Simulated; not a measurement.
# Pt2F6, PBEsol: a self-consistent calculation at fixed positions

Program: an electronic-structure code (development build), plane waves with its own PAW datasets. The cell is a known structure type with other elements put in, at an estimated volume. It was generated, and needn't be a real material.

## Input

Lengths are in Å, energies in eV and positions fractional. Keys for the starting density, mixing and convergence are left out.

```yaml
crystal:
  lattice:
    - [-2.846475, 2.846475, 3.149503]
    - [2.846475, -2.846475, 3.149503]
    - [2.846475, 2.846475, -3.149503]
  atoms:
    - { symbol: Pt, position: [0.75, 0.25, 0.5] }
    - { symbol: Pt, position: [0.25, 0.75, 0.5] }
    - { symbol: F, position: [0.7511, 0.7511, 0.0] }
    - { symbol: F, position: [0.2489, 0.2489, 0.0] }
    - { symbol: F, position: [0.7507, 0.7507, 0.5014] }
    - { symbol: F, position: [0.7507, 0.2493, 0.0] }
    - { symbol: F, position: [0.2493, 0.2493, 0.4986] }
    - { symbol: F, position: [0.2493, 0.7507, 0.0] }
kpoints:
  mp_grid: { grid: [4, 4, 5], shift: [0.5, 0.5, 0.5] }
magnetization:
  spin_polarized: false
scf:
  occupations: { method: gaussian, width: 0.0231 }
  lower_state_search: "off"
hamiltonian:
  pseudopotentials: { kind: paw }
  xc: pbesol
basis:
  ecutwfc: 420
```

## Result

- Free energy: -29551.5638 eV per cell, -3693.9455 eV per atom (its zero depends on the PAW datasets)
- Energy extrapolated to zero smearing: -29551.5601 eV per cell
- Valence electrons: 78
- k-points at the start of the run: 26
- Spin: not polarised

Electrons near each atom are the smooth valence density's integral over a sphere (radii in Å: Pt 1.40, F 0.96). The spheres may overlap, only waves up to 11 Å⁻¹ are summed, and the values aren't ionic charges.

| Atom | Electrons |
|---|---|
| Pt 1 | 16.08 |
| Pt 2 | 16.08 |
| F 3 | 6.44 |
| F 4 | 6.44 |
| F 5 | 6.47 |
| F 6 | 6.48 |
| F 7 | 6.47 |
| F 8 | 6.48 |

Long-wave Fourier components of the smooth valence density, as its integral over the cell times exp(-iG·r), in electrons:

| h k l | d, Å | Re | Im |
|---|---|---|---|
| 0 1 0 | 4.224 | 0.19 | 0.00 |
| 0 1 -1 | 4.224 | 0.19 | 0.00 |
| 1 0 0 | 4.224 | 0.19 | 0.00 |
| 1 0 -1 | 4.224 | 0.19 | 0.00 |
| 0 0 1 | 4.026 | -13.9 | 0.00 |
| 1 -1 0 | 4.026 | -13.9 | 0.00 |
| 1 1 -1 | 3.150 | -11.0 | 0.00 |
| 1 -1 1 | 2.846 | 10.1 | 0.00 |
| 1 -1 -1 | 2.846 | 10.1 | 0.00 |
| 0 2 -1 | 2.481 | 8.08 | 0.00 |
| 1 1 0 | 2.481 | 8.09 | 0.00 |
| 1 1 -2 | 2.481 | 8.10 | 0.00 |
| 2 0 -1 | 2.481 | 8.08 | 0.00 |
| 0 2 0 | 2.112 | -38.8 | 0.00 |

This state isn't known to be the ground state.
